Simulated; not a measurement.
# Pd2O4, a composed functional: a self-consistent calculation at fixed positions

Program: an electronic-structure code (development build), plane waves with its own PAW datasets. The cell is a known structure type with other elements put in, at an estimated volume. It was generated, and needn't be a real material.

## Input

Lengths are in Å, energies in eV and positions fractional. Keys for the starting density, mixing and convergence are left out.

```yaml
crystal:
  lattice:
    - [4.497285, 0.0, 0.0]
    - [0.0, 4.497285, 0.0]
    - [0.0, 0.0, 3.153121]
  atoms:
    - { symbol: Pd, position: [0.0, 0.0, 0.0] }
    - { symbol: Pd, position: [0.5, 0.5, 0.5] }
    - { symbol: O, position: [0.3077, 0.3077, 0.0] }
    - { symbol: O, position: [0.1923, 0.8077, 0.5] }
    - { symbol: O, position: [0.6923, 0.6923, 0.0] }
    - { symbol: O, position: [0.8077, 0.1923, 0.5] }
kpoints:
  mp_grid: { grid: [4, 4, 6], shift: [0.0, 0.0, 0.5] }
magnetization:
  spin_polarized: false
scf:
  occupations: { method: fermi_dirac }
  lower_state_search: "off"
hamiltonian:
  pseudopotentials: { kind: paw }
  xc: { exchange: r2scan, correlation: pbesol }
basis:
  ecutwfc: 500
```

## Result

- Free energy: -16259.9448 eV per cell, -2709.9908 eV per atom (its zero depends on the PAW datasets)
- Energy extrapolated to zero smearing: -16259.8950 eV per cell
- Valence electrons: 60
- k-points at the start of the run: 18
- Spin: not polarised

Electrons near each atom are the smooth valence density's integral over a sphere (radii in Å: Pd 1.40, O 0.95). The spheres may overlap, only waves up to 11 Å⁻¹ are summed, and the values aren't ionic charges.

| Atom | Electrons |
|---|---|
| Pd 1 | 17.89 |
| Pd 2 | 17.89 |
| O 3 | 5.71 |
| O 4 | 5.71 |
| O 5 | 5.71 |
| O 6 | 5.71 |

Long-wave Fourier components of the smooth valence density, as its integral over the cell times exp(-iG·r), in electrons:

| h k l | d, Å | Re | Im |
|---|---|---|---|
| 1 1 0 | 3.180 | 25.8 | 0.00 |
| 1 -1 0 | 3.180 | 25.8 | 0.00 |
| 0 1 1 | 2.582 | 14.4 | 0.00 |
| 0 1 -1 | 2.582 | 14.4 | 0.00 |
| 1 0 1 | 2.582 | 14.4 | 0.00 |
| 1 0 -1 | 2.582 | 14.4 | 0.00 |
| 0 2 0 | 2.249 | 7.02 | 0.00 |
| 2 0 0 | 2.249 | 7.02 | 0.00 |
| 1 1 1 | 2.239 | -12.1 | 0.00 |
| 1 1 -1 | 2.239 | -12.1 | 0.00 |
| 1 -1 1 | 2.239 | 12.1 | 0.00 |
| 1 -1 -1 | 2.239 | 12.1 | 0.00 |
| 1 2 0 | 2.011 | 7.54 | 0.00 |
| 1 -2 0 | 2.011 | -7.54 | 0.00 |

This state isn't known to be the ground state.
